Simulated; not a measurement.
# Pb2CaOs2, BLYP: a self-consistent calculation at fixed positions

Program: an electronic-structure code (development build), plane waves with its own PAW datasets. The cell is a known structure type with other elements put in, at an estimated volume. It was generated, and needn't be a real material.

## Input

Lengths are in Å, energies in eV and positions fractional. Keys for the starting density, mixing and convergence are left out.

```yaml
crystal:
  lattice:
    - [0.0, 4.335662, 0.0]
    - [4.335662, 0.0, 0.0]
    - [2.167831, 2.167831, -5.43902]
  atoms:
    - { symbol: Pb, position: [0.378, 0.378, 0.244] }
    - { symbol: Pb, position: [0.622, 0.622, 0.756] }
    - { symbol: Ca, position: [0.0, 0.0, 0.0] }
    - { symbol: Os, position: [0.75, 0.25, 0.5], spin: 2, spin_axis: [0.78066, -0.61052, 0.13352] }
    - { symbol: Os, position: [0.25, 0.75, 0.5], spin: 2, spin_axis: [0.30642, -0.83138, 0.46359] }
kpoints:
  mp_grid: { grid: [5, 5, 4], shift: [0.0, 0.0, 0.5] }
magnetization:
  noncollinear: true
  spin_orbit: false
scf:
  occupations: { method: fermi_dirac }
hamiltonian:
  pseudopotentials: { kind: paw }
  xc: blyp
basis:
  ecutwfc: 420
```

## Result

- Free energy: -48506.5116 eV per cell, -9701.3023 eV per atom (its zero depends on the PAW datasets)
- Energy extrapolated to zero smearing: -48506.4494 eV per cell
- Valence electrons: 70
- k-points at the start of the run: 30
- Spin: spinor wavefunctions, with every site's spin moment under 0.01 μB

Electrons near each atom are the smooth valence density's integral over a sphere (radii in Å: Pb 1.40, Ca 1.40, Os 1.40). The spheres may overlap, only waves up to 11 Å⁻¹ are summed, and the values aren't ionic charges.

| Atom | Electrons |
|---|---|
| Pb 1 | 12.67 |
| Pb 2 | 12.67 |
| Ca 3 | 8.45 |
| Os 4 | 15.02 |
| Os 5 | 15.02 |

Long-wave Fourier components of the smooth valence density, as its integral over the cell times exp(-iG·r), in electrons:

| h k l | d, Å | Re | Im |
|---|---|---|---|
| 0 0 1 | 5.439 | -18.0 | 0.00 |
| 0 1 0 | 4.027 | -6.97 | 0.00 |
| 0 1 1 | 4.027 | -6.97 | 0.00 |
| 1 0 0 | 4.027 | -6.97 | 0.00 |
| 1 0 1 | 4.027 | -6.97 | 0.00 |
| 1 1 1 | 3.066 | 2.37 | 0.00 |
| 1 -1 0 | 3.066 | 2.37 | 0.00 |
| 0 1 2 | 2.781 | 14.3 | 0.00 |
| 0 1 -1 | 2.781 | 14.3 | 0.00 |
| 1 0 2 | 2.781 | 14.3 | 0.00 |
| 1 0 -1 | 2.781 | 14.3 | 0.00 |
| 0 0 2 | 2.720 | 7.81 | 0.00 |
| 1 1 0 | 2.671 | 21.6 | 0.00 |
| 1 1 2 | 2.671 | 21.6 | 0.00 |

This state isn't known to be the ground state.
